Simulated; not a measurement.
# SbAs6Rb2C, a composed functional: a self-consistent calculation at fixed positions

Program: an electronic-structure code (development build), plane waves with its own PAW datasets. The cell is a crystal's, with a point defect. It was generated, and needn't be a real material.

## Input

Lengths are in Å, energies in eV and positions fractional. Keys for the starting density, mixing and convergence are left out.

```yaml
crystal:
  lattice:
    - [0.036202, 4.823619, 4.886574]
    - [4.798041, 0.035666, 4.88711]
    - [4.80977, 4.835884, 0.023937]
  atoms:
    - { symbol: Sb, position: [0.014888, 0.990377, 0.995442] }
    - { symbol: As, position: [0.757199, 0.255619, 0.242125] }
    - { symbol: As, position: [0.243484, 0.756955, 0.234266] }
    - { symbol: As, position: [0.217107, 0.765656, 0.763713] }
    - { symbol: As, position: [0.748549, 0.240571, 0.747604] }
    - { symbol: As, position: [0.236906, 0.234949, 0.776078] }
    - { symbol: As, position: [0.785684, 0.723587, 0.242455] }
    - { symbol: Rb, position: [0.24972, 0.253061, 0.261792] }
    - { symbol: Rb, position: [0.771733, 0.736237, 0.742215] }
    - { symbol: C, position: [0.485429, 0.445141, 0.528912] }
kpoints:
  mp_grid: { grid: [3, 3, 3], shift: [0.5, 0.5, 0.0] }
magnetization:
  spin_polarized: false
scf:
  occupations: { method: gaussian, width: 0.0344 }
  lower_state_search: "off"
hamiltonian:
  pseudopotentials: { kind: paw }
  xc: { exchange: { slater: 0.77, rpw86: 0.23 }, correlation: pbesol }
basis:
  ecutwfc: 420
```

## Result

- Free energy: -41597.1053 eV per cell, -4159.7105 eV per atom (its zero depends on the PAW datasets)
- Energy extrapolated to zero smearing: -41597.1027 eV per cell
- Valence electrons: 127
- k-points at the start of the run: 14
- Spin: not polarised

Electrons near each atom are the smooth valence density's integral over a sphere (radii in Å: Sb 1.40, As 1.40, Rb 1.40, C 1.06). The spheres may overlap, only waves up to 11 Å⁻¹ are summed, and the values aren't ionic charges.

| Atom | Electrons |
|---|---|
| Sb 1 | 14.18 |
| As 2 | 13.93 |
| As 3 | 14.07 |
| As 4 | 14.14 |
| As 5 | 13.90 |
| As 6 | 14.15 |
| As 7 | 13.89 |
| Rb 8 | 7.50 |
| Rb 9 | 7.50 |
| C 10 | 3.26 |

Long-wave Fourier components of the smooth valence density, as its integral over the cell times exp(-iG·r), in electrons:

| h k l | d, Å | Re | Im |
|---|---|---|---|
| 1 1 1 | 5.607 | 9.62 | -0.91 |
| 0 0 1 | 5.570 | 14.0 | 0.83 |
| 0 1 0 | 5.552 | 9.77 | -0.55 |
| 1 0 0 | 5.551 | 17.7 | -1.57 |
| 1 1 0 | 4.875 | 27.1 | 1.04 |
| 1 0 1 | 4.812 | 27.1 | -3.75 |
| 0 1 1 | 4.786 | 27.1 | 6.82 |
| 2 1 1 | 3.433 | 0.16 | -0.55 |
| 1 2 1 | 3.424 | -0.17 | 2.64 |
| 0 1 -1 | 3.416 | 0.37 | -2.03 |
| 1 1 2 | 3.410 | 0.29 | -4.05 |
| 1 0 -1 | 3.406 | 1.12 | -3.56 |
| 1 -1 0 | 3.376 | -0.43 | -10.8 |
| 2 2 1 | 2.942 | 1.26 | -1.95 |

This state isn't known to be the ground state.
